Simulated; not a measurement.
# Re2Ga2Si2, HSE06: a self-consistent calculation at fixed positions

Program: an electronic-structure code (development build), plane waves with its own PAW datasets. The cell is strained, with displaced atoms. It was generated, and needn't be a real material.

## Input

Lengths are in Å, energies in eV and positions fractional. Keys for the starting density, mixing and convergence are left out.

```yaml
crystal:
  lattice:
    - [3.138395, 0.081414, 0.05544]
    - [0.081414, 3.194671, -0.034405]
    - [0.13979, -0.08675, 8.125146]
  atoms:
    - { symbol: Re, position: [0.806767, 0.784812, 0.720545], spin: 2.0 }
    - { symbol: Re, position: [0.2483, 0.189612, 0.262434], spin: 2.0 }
    - { symbol: Ga, position: [0.3394, 0.129498, 0.895808] }
    - { symbol: Ga, position: [0.750705, 0.708094, 0.089457] }
    - { symbol: Si, position: [0.761444, 0.760462, 0.411238] }
    - { symbol: Si, position: [0.321609, 0.271856, 0.585099] }
kpoints:
  mp_grid: { grid: [4, 3, 1], shift: [0, 0, 0] }
magnetization:
  spin_polarized: true
scf:
  occupations: { method: fermi_dirac }
hamiltonian:
  pseudopotentials: { kind: paw }
  xc: hse06
basis:
  ecutwfc: 420
```

## Result

The hybrid ran on the mesh above. Its free energy and density were then corrected to a 6×6×3 mesh, by adding the change that a PBE run showed between the two meshes.

- Free energy: -30578.6292 eV per cell, -5096.4382 eV per atom (its zero depends on the PAW datasets)
- Valence electrons: 64
- k-points at the start of the run: 7
- Spin: collinear, with every site's spin moment under 0.01 μB

Electrons near each atom are the smooth valence density's integral over a sphere (radii in Å: Re 1.40, Ga 1.40, Si 1.40). The spheres may overlap, only waves up to 11 Å⁻¹ are summed, and the values aren't ionic charges.

| Atom | Electrons |
|---|---|
| Re 1 | 14.17 |
| Re 2 | 14.00 |
| Ga 3 | 12.68 |
| Ga 4 | 12.45 |
| Si 5 | 4.06 |
| Si 6 | 4.08 |

Long-wave Fourier components of the smooth valence density, as its integral over the cell times exp(-iG·r), in electrons:

| h k l | d, Å | Re | Im |
|---|---|---|---|
| 0 0 1 | 8.120 | 10.7 | 0.66 |
| 0 0 2 | 4.060 | -11.4 | -1.49 |
| 0 1 0 | 3.191 | 9.27 | 2.70 |
| 1 0 0 | 3.134 | -2.23 | 1.04 |
| 0 1 -1 | 2.993 | 8.23 | -2.36 |
| 1 0 1 | 2.959 | -9.21 | 0.21 |
| 0 1 1 | 2.947 | -3.24 | 4.96 |
| 1 0 -1 | 2.889 | 1.00 | 1.30 |
| 0 0 3 | 2.707 | 1.46 | 0.30 |
| 0 1 -2 | 2.537 | -18.6 | -5.51 |
| 1 0 2 | 2.525 | 13.0 | -2.33 |
| 0 1 2 | 2.481 | 11.9 | 9.16 |
| 1 0 -2 | 2.439 | -19.4 | 7.16 |
| 1 1 0 | 2.296 | -25.8 | -2.27 |

This state isn't known to be the ground state.
